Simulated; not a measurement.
# ZrS, r2SCAN: a self-consistent calculation at fixed positions

Program: an electronic-structure code (development build), plane waves with its own PAW datasets. The cell is a known structure type with other elements put in, then strained and with its atoms displaced. It was generated, and needn't be a real material.

## Input

Lengths are in Å, energies in eV and positions fractional. Keys for the starting density, mixing and convergence are left out.

```yaml
crystal:
  lattice:
    - [0.076398, 2.635834, 2.689087]
    - [2.817441, -0.027778, 2.793263]
    - [2.735176, 2.657745, 0.054487]
  atoms:
    - { symbol: Zr, position: [0.011124, 0.974624, 0.974899] }
    - { symbol: S, position: [0.533618, 0.448689, 0.519209] }
kpoints:
  mp_grid: { grid: [6, 6, 6], shift: [0.5, 0.5, 0.5] }
magnetization:
  spin_polarized: false
scf:
  occupations: { method: methfessel_paxton, width: 0.0309 }
  lower_state_search: "off"
hamiltonian:
  pseudopotentials: { kind: paw }
  xc: r2scan
basis:
  ecutwfc: 500
```

## Result

- Free energy: -5103.7343 eV per cell, -2551.8672 eV per atom (its zero depends on the PAW datasets)
- Energy extrapolated to zero smearing: -5103.7343 eV per cell
- Valence electrons: 18
- k-points at the start of the run: 108
- Spin: not polarised

Electrons near each atom are the smooth valence density's integral over a sphere (radii in Å: Zr 1.40, S 1.32). The spheres may overlap, only waves up to 11 Å⁻¹ are summed, and the values aren't ionic charges.

| Atom | Electrons |
|---|---|
| Zr 1 | 9.98 |
| S 2 | 5.58 |

Long-wave Fourier components of the smooth valence density, as its integral over the cell times exp(-iG·r), in electrons:

| h k l | d, Å | Re | Im |
|---|---|---|---|
| 0 1 0 | 3.203 | 3.48 | 0.05 |
| 1 1 1 | 3.159 | 3.17 | 1.60 |
| 0 0 1 | 3.078 | 3.23 | 1.33 |
| 1 0 0 | 3.044 | 3.31 | 0.18 |
| 0 1 1 | 2.735 | 7.15 | 2.08 |
| 1 1 0 | 2.710 | 7.30 | 0.70 |
| 1 0 1 | 2.660 | 6.94 | -0.21 |
| 1 2 1 | 1.984 | 3.62 | 1.48 |
| 0 1 -1 | 1.916 | 3.44 | 0.30 |
| 1 -1 0 | 1.908 | 3.30 | -0.98 |
| 1 1 2 | 1.906 | 3.23 | 1.01 |
| 2 1 1 | 1.881 | 3.27 | 0.34 |
| 1 0 -1 | 1.871 | 3.24 | -0.67 |
| 0 2 1 | 1.674 | 1.72 | 0.83 |

This state isn't known to be the ground state.
